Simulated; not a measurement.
# Pt5Sr, a composed functional: a self-consistent calculation at fixed positions

Program: an electronic-structure code (development build), plane waves with its own PAW datasets. The cell is a slab in vacuum. It was generated, and needn't be a real material.

## Input

Lengths are in Å, energies in eV and positions fractional. Keys for the starting density, mixing and convergence are left out.

```yaml
crystal:
  lattice:
    - [5.106537, 0.0, 0.0]
    - [-2.576614, 4.692033, 0.0]
    - [0.0, 0.0, 19.2702838]
  atoms:
    - { symbol: Pt, position: [0.503091, 0.003024, 0.44109366] }
    - { symbol: Pt, position: [0.514567, 0.521149, 0.4412732] }
    - { symbol: Pt, position: [0.992803, 0.472166, 0.44327553] }
    - { symbol: Pt, position: [0.361045, 0.744212, 0.55890634] }
    - { symbol: Pt, position: [0.696539, 0.406203, 0.55098807] }
    - { symbol: Sr, position: [0.981854, 0.033167, 0.55802774] }
kpoints:
  mp_grid: { grid: [4, 4, 1], shift: [0.0, 0.0, 0.0] }
magnetization:
  spin_polarized: false
scf:
  occupations: { method: fermi_dirac }
  lower_state_search: "off"
hamiltonian:
  pseudopotentials: { kind: paw }
  xc:
    exchange: { pbe: { weight: 1.0, kappa: 0.486, mu: 0.122 } }
    correlation: pbe
efield:
  axis: 3
  dipole_correction: true
basis:
  ecutwfc: 420
```

## Result

- Free energy: -65277.8844 eV per cell, -10879.6474 eV per atom (its zero depends on the PAW datasets)
- Energy extrapolated to zero smearing: -65277.7382 eV per cell
- Valence electrons: 100
- k-points at the start of the run: 10
- Spin: not polarised

Electrons near each atom are the smooth valence density's integral over a sphere (radii in Å: Pt 1.40, Sr 1.40). The spheres may overlap, only waves up to 11 Å⁻¹ are summed, and the values aren't ionic charges.

| Atom | Electrons |
|---|---|
| Pt 1 | 16.96 |
| Pt 2 | 17.04 |
| Pt 3 | 17.08 |
| Pt 4 | 16.89 |
| Pt 5 | 17.01 |
| Sr 6 | 8.17 |

Long-wave Fourier components of the smooth valence density, as its integral over the cell times exp(-iG·r), in electrons:

| h k l | d, Å | Re | Im |
|---|---|---|---|
| 0 0 1 | 19.270 | -92.3 | -3.57 |
| 0 0 2 | 9.635 | 71.2 | 6.38 |
| 0 0 3 | 6.423 | -42.0 | -7.85 |
| 0 0 4 | 4.818 | 11.3 | 7.75 |
| 0 1 0 | 4.692 | -19.9 | 4.18 |
| 0 1 1 | 4.559 | 16.1 | -0.52 |
| 0 1 -1 | 4.559 | 21.0 | -6.86 |
| 1 -1 0 | 4.495 | -21.8 | 0.29 |
| 1 0 0 | 4.476 | -21.3 | 5.50 |
| 1 -1 1 | 4.377 | 21.2 | 2.03 |
| 1 -1 -1 | 4.377 | 19.2 | -2.15 |
| 1 0 1 | 4.360 | 19.8 | -2.59 |
| 1 0 -1 | 4.360 | 19.4 | -7.98 |
| 0 1 2 | 4.218 | -10.5 | -3.24 |

This state isn't known to be the ground state.
